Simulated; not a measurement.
# Sb2, a composed functional: a self-consistent calculation at fixed positions

Program: an electronic-structure code (development build), plane waves with its own PAW datasets. The cell is a known structure type with other elements put in, at an estimated volume. It was generated, and needn't be a real material.

## Input

Lengths are in Å, energies in eV and positions fractional. Keys for the starting density, mixing and convergence are left out.

```yaml
crystal:
  lattice:
    - [2.074206, 3.592624, 0.0]
    - [-2.074206, 3.592624, 0.0]
    - [0.0, -2.395083, 3.840236]
  atoms:
    - { symbol: Sb, position: [0.22764, 0.22764, 0.68292] }
    - { symbol: Sb, position: [0.77236, 0.77236, 0.31708] }
kpoints:
  mp_grid: { grid: [5, 5, 5], shift: [0.0, 0.0, 0.5] }
magnetization:
  spin_polarized: false
scf:
  occupations: { method: fermi_dirac }
  lower_state_search: "off"
hamiltonian:
  pseudopotentials: { kind: paw }
  xc: { exchange: r2scan, correlation: pbesol }
basis:
  ecutwfc: 500
```

## Result

- Free energy: -13016.6604 eV per cell, -6508.3302 eV per atom (its zero depends on the PAW datasets)
- Energy extrapolated to zero smearing: -13016.6580 eV per cell
- Valence electrons: 30
- k-points at the start of the run: 19
- Spin: not polarised

Electrons near each atom are the smooth valence density's integral over a sphere (radii in Å: Sb 1.40). The spheres may overlap, only waves up to 11 Å⁻¹ are summed, and the values aren't ionic charges.

| Atom | Electrons |
|---|---|
| Sb 1 | 13.17 |
| Sb 2 | 13.17 |

Long-wave Fourier components of the smooth valence density, as its integral over the cell times exp(-iG·r), in electrons:

| h k l | d, Å | Re | Im |
|---|---|---|---|
| 0 0 1 | 3.840 | -8.57 | 0.00 |
| 1 1 -1 | 3.430 | 2.75 | 0.00 |
| 0 1 0 | 3.430 | 2.75 | 0.00 |
| 1 0 0 | 3.430 | 2.75 | 0.00 |
| 0 1 -1 | 3.048 | -17.3 | 0.00 |
| 1 0 -1 | 3.048 | -17.3 | 0.00 |
| 1 1 0 | 3.048 | -17.3 | 0.00 |
| 0 1 1 | 2.247 | 11.3 | 0.00 |
| 1 0 1 | 2.247 | 11.3 | 0.00 |
| 1 1 -2 | 2.247 | 11.3 | 0.00 |
| 1 2 -1 | 2.074 | 12.2 | 0.00 |
| 2 1 -1 | 2.074 | 12.2 | 0.00 |
| 1 -1 0 | 2.074 | 12.2 | 0.00 |
| 1 1 1 | 1.940 | 7.25 | 0.00 |

This state isn't known to be the ground state.
